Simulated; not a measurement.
# Au3SbSe4, a composed functional: a self-consistent calculation at fixed positions

Program: an electronic-structure code (development build), plane waves with its own PAW datasets. The cell is a known structure type with other elements put in, then strained and with its atoms displaced. It was generated, and needn't be a real material.

## Input

Lengths are in Å, energies in eV and positions fractional. Keys for the starting density, mixing and convergence are left out.

```yaml
crystal:
  lattice:
    - [-0.019588, 5.758735, 0.033064]
    - [5.765793, -0.019588, -0.010743]
    - [2.883806, 2.836632, -5.769917]
  atoms:
    - { symbol: Au, position: [0.44304, 0.469579, 0.024709] }
    - { symbol: Sb, position: [0.02733, 0.034201, 0.993298] }
    - { symbol: Se, position: [0.607495, 0.579849, 0.277267] }
    - { symbol: Se, position: [0.39383, 0.858179, 0.737157] }
    - { symbol: Se, position: [0.11982, 0.149623, 0.242318] }
    - { symbol: Se, position: [0.853658, 0.365585, 0.760127] }
    - { symbol: Au, position: [0.757872, 0.238693, 0.485093] }
    - { symbol: Au, position: [0.242712, 0.754317, 0.481345] }
kpoints:
  mp_grid: { grid: [4, 4, 3], shift: [0.0, 0.0, 0.5] }
magnetization:
  spin_polarized: false
scf:
  occupations: { method: gaussian, width: 0.2163 }
  lower_state_search: "off"
hamiltonian:
  pseudopotentials: { kind: paw }
  xc:
    exchange: { pbe: { weight: 1.0, kappa: 1.289, mu: 0.2074 } }
    correlation: pbe
basis:
  ecutwfc: 420
```

## Result

- Free energy: -67763.7757 eV per cell, -8470.4720 eV per atom (its zero depends on the PAW datasets)
- Energy extrapolated to zero smearing: -67763.7327 eV per cell
- Valence electrons: 136
- k-points at the start of the run: 26
- Spin: not polarised

Electrons near each atom are the smooth valence density's integral over a sphere (radii in Å: Au 1.40, Sb 1.40, Se 1.40). The spheres may overlap, only waves up to 11 Å⁻¹ are summed, and the values aren't ionic charges.

| Atom | Electrons |
|---|---|
| Au 1 | 18.24 |
| Sb 2 | 13.20 |
| Se 3 | 15.20 |
| Se 4 | 15.20 |
| Se 5 | 15.87 |
| Se 6 | 15.16 |
| Au 7 | 18.16 |
| Au 8 | 17.94 |

Long-wave Fourier components of the smooth valence density, as its integral over the cell times exp(-iG·r), in electrons:

| h k l | d, Å | Re | Im |
|---|---|---|---|
| 0 0 1 | 5.781 | -5.94 | -5.33 |
| 1 0 0 | 5.178 | -4.71 | -6.01 |
| 0 1 1 | 5.167 | -8.98 | -2.68 |
| 0 1 0 | 5.152 | -6.75 | -9.57 |
| 1 0 1 | 5.131 | -5.12 | -7.30 |
| 1 -1 0 | 4.088 | -3.86 | 5.59 |
| 1 1 1 | 4.061 | -4.95 | -1.07 |
| 1 -1 -1 | 3.355 | 47.4 | 46.4 |
| 1 1 0 | 3.331 | 50.2 | -41.3 |
| 1 -1 1 | 3.321 | 44.6 | -42.0 |
| 1 1 2 | 3.314 | 43.3 | 51.9 |
| 1 0 -1 | 3.220 | 3.19 | -6.86 |
| 0 1 2 | 3.209 | 0.39 | -1.97 |
| 0 1 -1 | 3.199 | 0.84 | -11.8 |

This state isn't known to be the ground state.
